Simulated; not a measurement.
# Tb2Se2, PBE with spin-orbit coupling: a self-consistent calculation at fixed positions

Program: an electronic-structure code (development build), plane waves with its own PAW datasets. The cell is a known structure type with other elements put in, at an estimated volume. It was generated, and needn't be a real material.

## Input

Lengths are in Å, energies in eV and positions fractional. Keys for the starting density, mixing and convergence are left out.

```yaml
crystal:
  lattice:
    - [3.036765, 3.036765, 6.07353]
    - [-3.036765, 3.036765, 0.0]
    - [3.036765, 3.036765, 0.0]
  atoms:
    - { symbol: Tb, position: [0.0, 0.0, 0.0], spin: 6, spin_axis: [0.70711, 0.70711, 0.0] }
    - { symbol: Tb, position: [0.5, 0.5, 0.0], spin: 6, spin_axis: [0.70711, 0.70711, 0.0] }
    - { symbol: Se, position: [0.0, 0.5, 0.5] }
    - { symbol: Se, position: [0.5, 0.0, 0.5] }
kpoints:
  mp_grid: { grid: [3, 4, 5], shift: [0.5, 0.0, 0.5] }
magnetization:
  noncollinear: true
  spin_orbit: true
scf:
  occupations: { method: fermi_dirac }
hamiltonian:
  pseudopotentials: { kind: paw_fr }
  xc: pbe
basis:
  ecutwfc: 420
```

## Result

- Free energy: -30855.5964 eV per cell, -7713.8991 eV per atom (its zero depends on the PAW datasets)
- Energy extrapolated to zero smearing: -30855.3867 eV per cell
- Valence electrons: 70
- k-points at the start of the run: 24
- Spin: spinor wavefunctions
- Total spin moment of the cell: about (6.5, 6.5, -6.1) μB

Electrons near each atom are the smooth valence density's integral over a sphere (radii in Å: Tb 1.40, Se 1.40). The spheres may overlap, only waves up to 11 Å⁻¹ are summed, and the values aren't ionic charges. The spin moments are the program's own, under a smooth weight round each atom that overlaps its neighbours', so an atom can show some of a neighbour's spin and they needn't add up to the total.

| Atom | Electrons | Spin moment (x, y, z), μB |
|---|---|---|
| Tb 1 | 16.71 | 3.11, 3.11, -2.92 |
| Tb 2 | 16.71 | 3.11, 3.11, -2.92 |
| Se 3 | 15.09 | -0.01, -0.01, 0.01 |
| Se 4 | 15.09 | -0.01, -0.01, 0.01 |

Long-wave Fourier components of the smooth valence density, as its integral over the cell times exp(-iG·r), in electrons:

| h k l | d, Å | Re | Im |
|---|---|---|---|
| 0 0 1 | 3.507 | 1.79 | 0.00 |
| 1 1 0 | 3.507 | 1.81 | 0.00 |
| 1 -1 0 | 3.507 | 1.81 | 0.00 |
| 2 0 1 | 3.507 | 1.80 | 0.00 |
| 1 1 1 | 3.037 | 45.4 | 0.00 |
| 1 -1 1 | 3.037 | 45.4 | 0.00 |
| 2 0 0 | 3.037 | 45.3 | 0.00 |
| 0 2 0 | 2.147 | 33.5 | 0.00 |
| 1 1 -1 | 2.147 | 33.6 | 0.00 |
| 1 -1 -1 | 2.147 | 33.6 | 0.00 |
| 2 0 2 | 2.147 | 33.5 | 0.00 |
| 3 1 1 | 2.147 | 33.6 | 0.00 |
| 3 -1 1 | 2.147 | 33.6 | 0.00 |
| 0 2 1 | 1.831 | -0.44 | 0.00 |

A later search on this cell and these settings reached a state 2.9 meV per atom lower, so the state above isn't the ground state. An open f shell has many self-consistent states, and a run often ends in a higher one.
